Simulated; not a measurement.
# K2RuO2Cl4, revPBE: a self-consistent calculation at fixed positions

Program: an electronic-structure code (development build), plane waves with its own PAW datasets. The cell is a known structure type with other elements put in, at an estimated volume. It was generated, and needn't be a real material.

## Input

Lengths are in Å, energies in eV and positions fractional. Keys for the starting density, mixing and convergence are left out.

```yaml
crystal:
  lattice:
    - [-3.47768683, 3.47768683, 4.35370009]
    - [3.47768683, -3.47768683, 4.35370009]
    - [3.47768683, 3.47768683, -4.35370009]
  atoms:
    - { symbol: K, position: [0.75, 0.25, 0.5] }
    - { symbol: K, position: [0.25, 0.75, 0.5] }
    - { symbol: Ru, position: [0.0, 0.0, 0.0] }
    - { symbol: O, position: [0.1999, 0.1999, 0.0] }
    - { symbol: O, position: [0.8001, 0.8001, 0.0] }
    - { symbol: Cl, position: [0.2406, 0.2406, 0.4812] }
    - { symbol: Cl, position: [0.2406, 0.7594, 0.0] }
    - { symbol: Cl, position: [0.7594, 0.7594, 0.5188] }
    - { symbol: Cl, position: [0.7594, 0.2406, 0.0] }
kpoints:
  mp_grid: { grid: [4, 4, 4], shift: [0.0, 0.0, 0.0] }
magnetization:
  spin_polarized: false
scf:
  occupations: { method: fermi_dirac }
  lower_state_search: "off"
hamiltonian:
  pseudopotentials: { kind: paw }
  xc: revpbe
basis:
  ecutwfc: 420
```

## Result

- Free energy: -14437.9377 eV per cell, -1604.2153 eV per atom (its zero depends on the PAW datasets)
- Energy extrapolated to zero smearing: -14437.9361 eV per cell
- Valence electrons: 74
- k-points at the start of the run: 13
- Spin: not polarised

Electrons near each atom are the smooth valence density's integral over a sphere (radii in Å: K 1.40, Ru 1.40, O 0.95, Cl 1.28). The spheres may overlap, only waves up to 11 Å⁻¹ are summed, and the values aren't ionic charges.

| Atom | Electrons |
|---|---|
| K 1 | 7.81 |
| K 2 | 7.81 |
| Ru 3 | 16.22 |
| O 4 | 5.59 |
| O 5 | 5.59 |
| Cl 6 | 6.26 |
| Cl 7 | 6.26 |
| Cl 8 | 6.26 |
| Cl 9 | 6.26 |

Long-wave Fourier components of the smooth valence density, as the integral over the cell of the density times exp(-iG·r), in electrons:

| h k l | d, Å | Re | Im |
|---|---|---|---|
| 0 1 0 | 5.434 | 18.0 | 0.00 |
| 0 1 -1 | 5.434 | 18.0 | 0.00 |
| 1 0 0 | 5.434 | 18.0 | 0.00 |
| 1 0 -1 | 5.434 | 18.0 | 0.00 |
| 0 0 1 | 4.918 | 9.77 | 0.00 |
| 1 -1 0 | 4.918 | 9.77 | 0.00 |
| 1 1 -1 | 4.354 | 11.1 | 0.00 |
| 1 -1 1 | 3.478 | 14.6 | 0.00 |
| 1 -1 -1 | 3.478 | 14.6 | 0.00 |
| 0 2 -1 | 3.260 | 13.4 | 0.00 |
| 1 1 0 | 3.260 | 13.4 | 0.00 |
| 1 1 -2 | 3.260 | 13.4 | 0.00 |
| 2 0 -1 | 3.260 | 13.4 | 0.00 |
| 0 1 1 | 2.929 | 11.0 | 0.00 |

This state isn't known to be the ground state.
